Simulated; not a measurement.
# Li2P2H4Si4, r2SCAN: a self-consistent calculation at fixed positions

Program: an electronic-structure code (development build), plane waves with its own PAW datasets. The cell is a known structure type with other elements put in, at an estimated volume. It was generated, and needn't be a real material.

## Input

Lengths are in Å, energies in eV and positions fractional. Keys for the starting density, mixing and convergence are left out.

```yaml
crystal:
  lattice:
    - [0.0, 5.704889, 0.0]
    - [5.025065, -2.852444, 0.0]
    - [2.202237, 0.0, -6.674968]
  atoms:
    - { symbol: Li, position: [0.2503, 0.0, 0.0] }
    - { symbol: Li, position: [0.7497, 0.0, 0.0] }
    - { symbol: P, position: [0.80832, 0.61664, 0.73192] }
    - { symbol: P, position: [0.19168, 0.38336, 0.26808] }
    - { symbol: H, position: [0.663, 0.692, 0.581] }
    - { symbol: H, position: [0.971, 0.308, 0.419] }
    - { symbol: H, position: [0.337, 0.308, 0.419] }
    - { symbol: H, position: [0.029, 0.692, 0.581] }
    - { symbol: Si, position: [0.9156, 0.8312, 0.8565] }
    - { symbol: Si, position: [0.0844, 0.1688, 0.1435] }
    - { symbol: Si, position: [0.6438, 0.2876, 0.8444] }
    - { symbol: Si, position: [0.3562, 0.7124, 0.1556] }
kpoints:
  mp_grid: { grid: [4, 4, 3], shift: [0.0, 0.0, 0.5] }
magnetization:
  spin_polarized: false
scf:
  occupations: { method: fermi_dirac }
  lower_state_search: "off"
hamiltonian:
  pseudopotentials: { kind: paw }
  xc: r2scan
basis:
  ecutwfc: 500
```

## Result

- Free energy: -4511.4578 eV per cell, -375.9548 eV per atom (its zero depends on the PAW datasets)
- Energy extrapolated to zero smearing: -4511.3831 eV per cell
- Valence electrons: 36
- k-points at the start of the run: 17
- Spin: not polarised

Electrons near each atom are the smooth valence density's integral over a sphere (radii in Å: Li 1.40, P 1.39, H 0.66, Si 1.40). The spheres may overlap, only waves up to 11 Å⁻¹ are summed, and the values aren't ionic charges.

| Atom | Electrons |
|---|---|
| Li 1 | 4.10 |
| Li 2 | 4.10 |
| P 3 | 6.58 |
| P 4 | 6.58 |
| H 5 | 0.72 |
| H 6 | 0.72 |
| H 7 | 0.72 |
| H 8 | 0.72 |
| Si 9 | 4.30 |
| Si 10 | 4.30 |
| Si 11 | 4.29 |
| Si 12 | 4.29 |

Long-wave Fourier components of the smooth valence density, as its integral over the cell times exp(-iG·r), in electrons:

| h k l | d, Å | Re | Im |
|---|---|---|---|
| 0 0 1 | 6.675 | 8.72 | 0.00 |
| 1 -1 0 | 4.897 | 4.44 | 0.00 |
| 1 0 0 | 4.897 | 4.44 | 0.00 |
| 0 1 0 | 4.772 | -0.09 | 0.00 |
| 0 1 1 | 4.628 | 1.90 | 0.00 |
| 1 0 1 | 4.291 | -10.8 | 0.00 |
| 1 -1 -1 | 4.291 | -10.8 | 0.00 |
| 1 -1 1 | 3.676 | 8.79 | 0.00 |
| 1 0 -1 | 3.676 | 8.79 | 0.00 |
| 0 1 -1 | 3.409 | 10.0 | 0.00 |
| 0 0 2 | 3.337 | -0.64 | 0.00 |
| 0 1 2 | 3.256 | 9.72 | 0.00 |
| 1 0 2 | 2.991 | -2.19 | 0.00 |
| 1 -1 -2 | 2.991 | -2.19 | 0.00 |

This state isn't known to be the ground state.
